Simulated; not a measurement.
# O2K2, HSE06: a self-consistent calculation at fixed positions

Program: an electronic-structure code (development build), plane waves with its own PAW datasets. The cell is a known structure type with other elements put in, then strained and with its atoms displaced. It was generated, and needn't be a real material.

## Input

Lengths are in Å, energies in eV and positions fractional. Keys for the starting density, mixing and convergence are left out.

```yaml
crystal:
  lattice:
    - [0.014115, 4.143773, -0.001367]
    - [3.971927, -2.058442, 0.004645]
    - [2.708565, 2.083613, -7.835303]
  atoms:
    - { symbol: O, position: [0.498405, 0.757048, 0.74606] }
    - { symbol: O, position: [0.486436, 0.245675, 0.248675] }
    - { symbol: K, position: [0.003509, 0.998223, 0.998369] }
    - { symbol: K, position: [0.01922, 0.511846, 0.501371] }
kpoints:
  mp_grid: { grid: [3, 3, 1], shift: [0, 0, 0] }
magnetization:
  spin_polarized: false
scf:
  occupations: { method: fermi_dirac }
hamiltonian:
  pseudopotentials: { kind: paw }
  xc: hse06
basis:
  ecutwfc: 420
```

## Result

The hybrid ran on the mesh above. Its free energy and density were then corrected to a 5×5×3 mesh, by adding the change that a PBE run showed between the two meshes.

- Free energy: -4205.9528 eV per cell, -1051.4882 eV per atom (its zero depends on the PAW datasets)
- Valence electrons: 30
- k-points at the start of the run: 5
- Spin: not polarised

Electrons near each atom are the smooth valence density's integral over a sphere (radii in Å: O 0.95, K 1.40). The spheres may overlap, only waves up to 11 Å⁻¹ are summed, and the values aren't ionic charges.

| Atom | Electrons |
|---|---|
| O 1 | 5.31 |
| O 2 | 5.31 |
| K 3 | 7.78 |
| K 4 | 7.78 |

Long-wave Fourier components of the smooth valence density, as the integral over the cell of the density times exp(-iG·r), in electrons:

| h k l | d, Å | Re | Im |
|---|---|---|---|
| 0 0 1 | 7.837 | -0.10 | 0.15 |
| 0 1 1 | 3.926 | 1.96 | -0.46 |
| 0 0 2 | 3.919 | 1.98 | -0.32 |
| 0 1 0 | 3.763 | 0.38 | 0.51 |
| 1 0 1 | 3.675 | -0.26 | 0.68 |
| 1 -1 0 | 3.655 | 0.02 | 0.09 |
| 1 0 0 | 3.428 | 1.39 | -1.28 |
| 1 -1 1 | 3.413 | 1.44 | -1.16 |
| 0 1 2 | 3.303 | -0.16 | 0.67 |
| 1 0 2 | 3.235 | 20.3 | 0.02 |
| 1 -1 -1 | 3.220 | 20.3 | -0.06 |
| 0 1 -1 | 3.030 | 19.0 | -0.55 |
| 1 0 -1 | 2.787 | 0.41 | 0.39 |
| 1 -1 2 | 2.780 | 0.13 | 0.25 |

A later search on this cell and these settings reached a state 64 meV per atom lower, so the state above isn't the ground state.
